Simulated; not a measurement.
# Sr2O6NH3, PBE: a self-consistent calculation at fixed positions

Program: an electronic-structure code (development build), plane waves with its own PAW datasets. The cell is disordered. It was generated, and needn't be a real material.

## Input

Lengths are in Å, energies in eV and positions fractional. Keys for the starting density, mixing and convergence are left out.

```yaml
crystal:
  lattice:
    - [5.599412, -0.213976, 0.250477]
    - [0.738845, 5.913495, -0.733448]
    - [0.476405, -0.02707, 4.429201]
  atoms:
    - { symbol: Sr, position: [0.48089, 0.765256, 0.098884] }
    - { symbol: Sr, position: [0.942485, 0.484912, 0.459157] }
    - { symbol: O, position: [0.193414, 0.827275, 0.666197] }
    - { symbol: O, position: [0.906588, 0.961841, 0.58043] }
    - { symbol: O, position: [0.980798, 0.182798, 0.877463] }
    - { symbol: "N", position: [0.652608, 0.189394, 0.755934] }
    - { symbol: O, position: [0.234853, 0.404644, 0.89091] }
    - { symbol: O, position: [0.760831, 0.111782, 0.200462] }
    - { symbol: O, position: [0.305906, 0.108345, 0.70338] }
    - { symbol: H, position: [0.052218, 0.681558, 0.944587] }
    - { symbol: H, position: [0.355944, 0.32193, 0.522782] }
    - { symbol: H, position: [0.501507, 0.45976, 0.657737] }
kpoints:
  mp_grid: { grid: [3, 3, 4], shift: [0.0, 0.5, 0.0] }
magnetization:
  spin_polarized: false
scf:
  occupations: { method: fermi_dirac }
  lower_state_search: "off"
hamiltonian:
  pseudopotentials: { kind: paw }
  xc: pbe
basis:
  ecutwfc: 420
```

## Result

- Free energy: -10902.8005 eV per cell, -908.5667 eV per atom (its zero depends on the PAW datasets)
- Energy extrapolated to zero smearing: -10902.7063 eV per cell
- Valence electrons: 64
- k-points at the start of the run: 19
- Spin: not polarised

Electrons near each atom are the smooth valence density's integral over a sphere (radii in Å: Sr 1.40, O 0.95, N 1.02, H 0.66). The spheres may overlap, only waves up to 11 Å⁻¹ are summed, and the values aren't ionic charges.

| Atom | Electrons |
|---|---|
| Sr 1 | 7.95 |
| Sr 2 | 8.02 |
| O 3 | 5.42 |
| O 4 | 5.31 |
| O 5 | 5.30 |
| N 6 | 4.24 |
| O 7 | 5.41 |
| O 8 | 5.31 |
| O 9 | 5.34 |
| H 10 | 0.52 |
| H 11 | 0.48 |
| H 12 | 0.56 |

Long-wave Fourier components of the smooth valence density, as its integral over the cell times exp(-iG·r), in electrons:

| h k l | d, Å | Re | Im |
|---|---|---|---|
| 0 1 0 | 5.936 | 7.31 | -6.43 |
| 1 0 0 | 5.517 | 7.43 | -2.19 |
| 0 0 1 | 4.367 | -0.62 | 13.5 |
| 1 1 0 | 4.256 | 4.22 | -0.18 |
| 1 -1 0 | 3.856 | -6.19 | 8.80 |
| 0 1 -1 | 3.755 | -7.42 | -6.97 |
| 1 0 1 | 3.731 | 3.17 | 1.64 |
| 0 1 1 | 3.320 | 5.57 | 1.95 |
| 1 -1 1 | 3.221 | 9.47 | 18.5 |
| 1 0 -1 | 3.182 | -18.0 | -6.44 |
| 1 1 1 | 3.100 | -1.20 | -0.84 |
| 1 1 -1 | 2.999 | 2.25 | -4.14 |
| 0 2 0 | 2.968 | -0.75 | -2.01 |
| 2 0 0 | 2.759 | -1.59 | 5.53 |

This state isn't known to be the ground state.
